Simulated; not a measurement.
# Ni2Lu2In4, PBE: a self-consistent calculation at fixed positions

Program: an electronic-structure code (development build), plane waves with its own PAW datasets. The cell is a known structure type with other elements put in, then strained and with its atoms displaced. It was generated, and needn't be a real material.

## Input

Lengths are in Å, energies in eV and positions fractional. Keys for the starting density, mixing and convergence are left out.

```yaml
crystal:
  lattice:
    - [4.346086, -0.009741, 0.02698]
    - [2.184725, -5.227266, 0.05861]
    - [-0.047492, 0.066226, -7.594631]
  atoms:
    - { symbol: Ni, position: [0.772567, 0.443847, 0.761236] }
    - { symbol: Ni, position: [0.235026, 0.531223, 0.26509] }
    - { symbol: Lu, position: [0.068831, 0.853064, 0.75413] }
    - { symbol: Lu, position: [0.92361, 0.14641, 0.256257] }
    - { symbol: In, position: [0.332914, 0.307568, 0.955211] }
    - { symbol: In, position: [0.674528, 0.709858, 0.443364] }
    - { symbol: In, position: [0.658603, 0.715566, 0.060522] }
    - { symbol: In, position: [0.331892, 0.30976, 0.547617] }
kpoints:
  mp_grid: { grid: [5, 4, 3], shift: [0.5, 0.0, 0.0] }
magnetization:
  spin_polarized: false
scf:
  occupations: { method: fermi_dirac }
  lower_state_search: "off"
hamiltonian:
  pseudopotentials: { kind: paw }
  xc: pbe
basis:
  ecutwfc: 420
```

## Result

- Free energy: -63538.3700 eV per cell, -7942.2963 eV per atom (its zero depends on the PAW datasets)
- Energy extrapolated to zero smearing: -63538.3133 eV per cell
- Valence electrons: 138
- k-points at the start of the run: 31
- Spin: not polarised

Electrons near each atom are the smooth valence density's integral over a sphere (radii in Å: Ni 1.38, Lu 1.40, In 1.40). The spheres may overlap, only waves up to 11 Å⁻¹ are summed, and the values aren't ionic charges.

| Atom | Electrons |
|---|---|
| Ni 1 | 17.55 |
| Ni 2 | 17.70 |
| Lu 3 | 22.73 |
| Lu 4 | 22.75 |
| In 5 | 11.57 |
| In 6 | 11.56 |
| In 7 | 11.54 |
| In 8 | 11.61 |

Long-wave Fourier components of the smooth valence density, as its integral over the cell times exp(-iG·r), in electrons:

| h k l | d, Å | Re | Im |
|---|---|---|---|
| 0 0 1 | 7.593 | -0.77 | -1.69 |
| 0 1 0 | 5.222 | -17.9 | -1.59 |
| 0 1 -1 | 4.338 | 12.6 | 0.09 |
| 0 1 1 | 4.268 | -11.2 | 0.47 |
| 1 1 0 | 4.018 | 14.6 | 2.80 |
| 1 0 0 | 4.006 | 20.3 | 0.68 |
| 0 0 2 | 3.797 | -39.6 | 6.89 |
| 1 1 -1 | 3.579 | -3.84 | -4.75 |
| 1 0 -1 | 3.550 | 2.05 | -0.38 |
| 1 0 1 | 3.536 | -3.91 | 3.16 |
| 1 1 1 | 3.525 | 4.23 | 0.35 |
| 0 1 -2 | 3.096 | -2.77 | 4.15 |
| 0 1 2 | 3.046 | -1.35 | -1.87 |
| 1 1 -2 | 2.785 | -47.5 | -1.56 |

This state isn't known to be the ground state.
